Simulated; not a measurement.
# O6Ti2Co2, RPBE +U: a self-consistent calculation at fixed positions

Program: an electronic-structure code (development build), plane waves with its own PAW datasets. The cell is a known structure type with other elements put in, then strained and with its atoms displaced. It was generated, and needn't be a real material.

## Input

Lengths are in Å, energies in eV and positions fractional. Keys for the starting density, mixing and convergence are left out.

```yaml
crystal:
  lattice:
    - [2.387021, -4.521267, -0.040213]
    - [0.01429, 2.846379, -4.229229]
    - [3.076595, 4.462969, -0.018305]
  atoms:
    - { symbol: O, position: [0.553967, 0.788686, 0.664404] }
    - { symbol: O, position: [0.219838, 0.073841, 0.635922] }
    - { symbol: O, position: [0.925319, 0.455509, 0.680711] }
    - { symbol: O, position: [0.480297, 0.251927, 0.308406] }
    - { symbol: O, position: [0.791148, 0.930624, 0.348042] }
    - { symbol: O, position: [0.079719, 0.524125, 0.314932] }
    - { symbol: Ti, position: [0.151301, 0.829191, 0.4472], spin: 1.0 }
    - { symbol: Ti, position: [0.88399, 0.157434, 0.558658], spin: -1.0 }
    - { symbol: Co, position: [0.357778, 0.651147, 0.078372], spin: 3.0 }
    - { symbol: Co, position: [0.6756, 0.382589, 0.938226], spin: -3.0 }
kpoints:
  mp_grid: { grid: [4, 4, 4], shift: [0.0, 0.5, 0.0] }
magnetization:
  spin_polarized: true
scf:
  occupations: { method: fermi_dirac }
hamiltonian:
  pseudopotentials: { kind: paw }
  xc: rpbe
  hubbard:
    projectors: all-electron-ortho-atomic
    sites:
      - { species: Co, l: d, u_eff: 1.49 }
      - { species: Ti, l: d, u_eff: 2.12 }
    double_counting: amf
basis:
  ecutwfc: 420
```

## Result

- Free energy: -18685.9542 eV per cell, -1868.5954 eV per atom (its zero depends on the PAW datasets)
- Energy extrapolated to zero smearing: -18685.9533 eV per cell
- Valence electrons: 94
- k-points at the start of the run: 32
- Spin: collinear
- Total spin moment of the cell: about 0.0 μB

Electrons near each atom are the smooth valence density's integral over a sphere (radii in Å: O 0.95, Ti 1.40, Co 1.39). The spheres may overlap, only waves up to 11 Å⁻¹ are summed, and the values aren't ionic charges. The spin moments are the program's own, from other spheres that don't overlap.

| Atom | Electrons | Spin moment, μB |
|---|---|---|
| O 1 | 5.79 | -0.03 |
| O 2 | 5.87 | 0.00 |
| O 3 | 5.83 | -0.01 |
| O 4 | 5.70 | 0.03 |
| O 5 | 5.85 | 0.01 |
| O 6 | 5.88 | 0.01 |
| Ti 7 | 12.84 | -0.01 |
| Ti 8 | 13.43 | 0.01 |
| Co 9 | 16.13 | 2.40 |
| Co 10 | 16.06 | -2.46 |

Long-wave Fourier components of the smooth valence density, as the integral over the cell of the density times exp(-iG·r), in electrons:

| h k l | d, Å | Re | Im |
|---|---|---|---|
| 0 0 1 | 4.570 | -6.89 | -1.86 |
| 1 0 0 | 4.253 | -2.12 | 1.18 |
| 0 1 0 | 4.238 | -9.28 | 1.39 |
| 1 -1 -1 | 4.185 | -7.94 | -2.39 |
| 1 0 -1 | 3.737 | -12.0 | 0.25 |
| 0 1 1 | 3.735 | -16.5 | 1.92 |
| 1 -1 0 | 3.710 | -14.4 | 1.44 |
| 1 0 1 | 2.724 | -31.0 | 4.68 |
| 0 1 -1 | 2.717 | -30.9 | -0.40 |
| 1 -1 -2 | 2.699 | -27.5 | -1.28 |
| 1 1 0 | 2.588 | 23.9 | -5.18 |
| 2 -1 -1 | 2.556 | 24.8 | -2.77 |
| 1 -2 -1 | 2.549 | 21.2 | 2.11 |
| 0 1 2 | 2.335 | 5.43 | -0.59 |

This state isn't known to be the ground state.
